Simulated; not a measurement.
# CuSbC4N4, r2SCAN: a self-consistent calculation at fixed positions

Program: an electronic-structure code (development build), plane waves with its own PAW datasets. The cell is a known structure type with other elements put in, at an estimated volume. It was generated, and needn't be a real material.

## Input

Lengths are in Å, energies in eV and positions fractional. Keys for the starting density, mixing and convergence are left out.

```yaml
crystal:
  lattice:
    - [5.965729, 0.0, 0.0]
    - [0.0, 5.965729, 0.0]
    - [0.0, 0.0, 5.965729]
  atoms:
    - { symbol: Cu, position: [0.5, 0.5, 0.5] }
    - { symbol: Sb, position: [0.0, 0.0, 0.0] }
    - { symbol: C, position: [0.83125, 0.16875, 0.16875] }
    - { symbol: C, position: [0.16875, 0.16875, 0.83125] }
    - { symbol: C, position: [0.16875, 0.83125, 0.16875] }
    - { symbol: C, position: [0.83125, 0.83125, 0.83125] }
    - { symbol: "N", position: [0.7101, 0.2899, 0.2899] }
    - { symbol: "N", position: [0.2899, 0.2899, 0.7101] }
    - { symbol: "N", position: [0.2899, 0.7101, 0.2899] }
    - { symbol: "N", position: [0.7101, 0.7101, 0.7101] }
kpoints:
  mp_grid: { grid: [3, 3, 3], shift: [0.5, 0.5, 0.5] }
magnetization:
  spin_polarized: false
scf:
  occupations: { method: gaussian, width: 0.1086 }
  lower_state_search: "off"
hamiltonian:
  pseudopotentials: { kind: paw }
  xc: r2scan
basis:
  ecutwfc: 500
```

## Result

- Free energy: -15657.4736 eV per cell, -1565.7474 eV per atom (its zero depends on the PAW datasets)
- Energy extrapolated to zero smearing: -15657.4286 eV per cell
- Valence electrons: 70
- k-points at the start of the run: 4
- Spin: not polarised

Electrons near each atom are the smooth valence density's integral over a sphere (radii in Å: Cu 1.40, Sb 1.40, C 1.06, N 1.02). The spheres may overlap, only waves up to 11 Å⁻¹ are summed, and the values aren't ionic charges.

| Atom | Electrons |
|---|---|
| Cu 1 | 18.23 |
| Sb 2 | 15.24 |
| C 3 | 4.74 |
| C 4 | 4.74 |
| C 5 | 4.74 |
| C 6 | 4.74 |
| N 7 | 5.04 |
| N 8 | 5.04 |
| N 9 | 5.04 |
| N 10 | 5.04 |

Long-wave Fourier components of the smooth valence density, as its integral over the cell times exp(-iG·r), in electrons:

| h k l | d, Å | Re | Im |
|---|---|---|---|
| 0 0 1 | 5.966 | -2.75 | 0.00 |
| 0 1 0 | 5.966 | -2.75 | 0.00 |
| 1 0 0 | 5.966 | -2.75 | 0.00 |
| 0 1 1 | 4.218 | 31.1 | 0.00 |
| 0 1 -1 | 4.218 | 31.1 | 0.00 |
| 1 0 1 | 4.218 | 31.1 | 0.00 |
| 1 0 -1 | 4.218 | 31.1 | 0.00 |
| 1 1 0 | 4.218 | 31.1 | 0.00 |
| 1 -1 0 | 4.218 | 31.1 | 0.00 |
| 1 1 1 | 3.444 | -4.53 | -20.3 |
| 1 1 -1 | 3.444 | -4.53 | 20.3 |
| 1 -1 1 | 3.444 | -4.53 | 20.3 |
| 1 -1 -1 | 3.444 | -4.53 | -20.3 |
| 0 0 2 | 2.983 | 7.12 | 0.00 |

This state isn't known to be the ground state.
